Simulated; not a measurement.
# Ga2Ca2N2, r2SCAN: a self-consistent calculation at fixed positions

Program: an electronic-structure code (development build), plane waves with its own PAW datasets. The cell matches entry 2106735 of the Crystallography Open Database, at 1.042 times its volume per atom.

## Input

Lengths are in Å, energies in eV and positions fractional. Keys for the starting density, mixing and convergence are left out.

```yaml
crystal:
  lattice:
    - [3.618848, 0.0, 0.0]
    - [0.0, 3.618848, 0.0]
    - [0.0, 0.0, 7.661415]
  atoms:
    - { symbol: Ga, position: [0.0, 0.5, 0.0839] }
    - { symbol: Ga, position: [0.5, 0.0, 0.9161] }
    - { symbol: Ca, position: [0.0, 0.5, 0.6503] }
    - { symbol: Ca, position: [0.5, 0.0, 0.3497] }
    - { symbol: "N", position: [0.0, 0.5, 0.33] }
    - { symbol: "N", position: [0.5, 0.0, 0.67] }
kpoints:
  mp_grid: { grid: [5, 5, 3], shift: [0.5, 0.5, 0.0] }
magnetization:
  spin_polarized: false
scf:
  occupations: { method: cold, width: 0.2786 }
  lower_state_search: "off"
hamiltonian:
  pseudopotentials: { kind: paw }
  xc: r2scan
basis:
  ecutwfc: 500
```

## Result

- Free energy: -11998.6579 eV per cell, -1999.7763 eV per atom (its zero depends on the PAW datasets)
- Energy extrapolated to zero smearing: -11998.6587 eV per cell
- Valence electrons: 56
- k-points at the start of the run: 12
- Spin: not polarised

Electrons near each atom are the smooth valence density's integral over a sphere (radii in Å: Ga 1.40, Ca 1.40, N 1.02). The spheres may overlap, only waves up to 11 Å⁻¹ are summed, and the values aren't ionic charges.

| Atom | Electrons |
|---|---|
| Ga 1 | 12.23 |
| Ga 2 | 12.23 |
| Ca 3 | 8.54 |
| Ca 4 | 8.54 |
| N 5 | 4.81 |
| N 6 | 4.81 |

Long-wave Fourier components of the smooth valence density, as its integral over the cell times exp(-iG·r), in electrons:

| h k l | d, Å | Re | Im |
|---|---|---|---|
| 0 0 1 | 7.661 | 5.85 | 0.00 |
| 0 0 2 | 3.831 | 1.50 | 0.00 |
| 0 1 1 | 3.272 | 0.00 | 6.32 |
| 0 1 -1 | 3.272 | 0.00 | -6.32 |
| 1 0 1 | 3.272 | 0.00 | -6.32 |
| 1 0 -1 | 3.272 | 0.00 | 6.32 |
| 0 1 2 | 2.631 | 0.00 | 18.8 |
| 0 1 -2 | 2.631 | 0.00 | -18.8 |
| 1 0 2 | 2.631 | 0.00 | -18.8 |
| 1 0 -2 | 2.631 | 0.00 | 18.8 |
| 1 1 0 | 2.559 | -32.2 | 0.00 |
| 1 -1 0 | 2.559 | -32.2 | 0.00 |
| 0 0 3 | 2.554 | 15.5 | 0.00 |
| 1 1 1 | 2.427 | -5.72 | 0.00 |

This state isn't known to be the ground state.
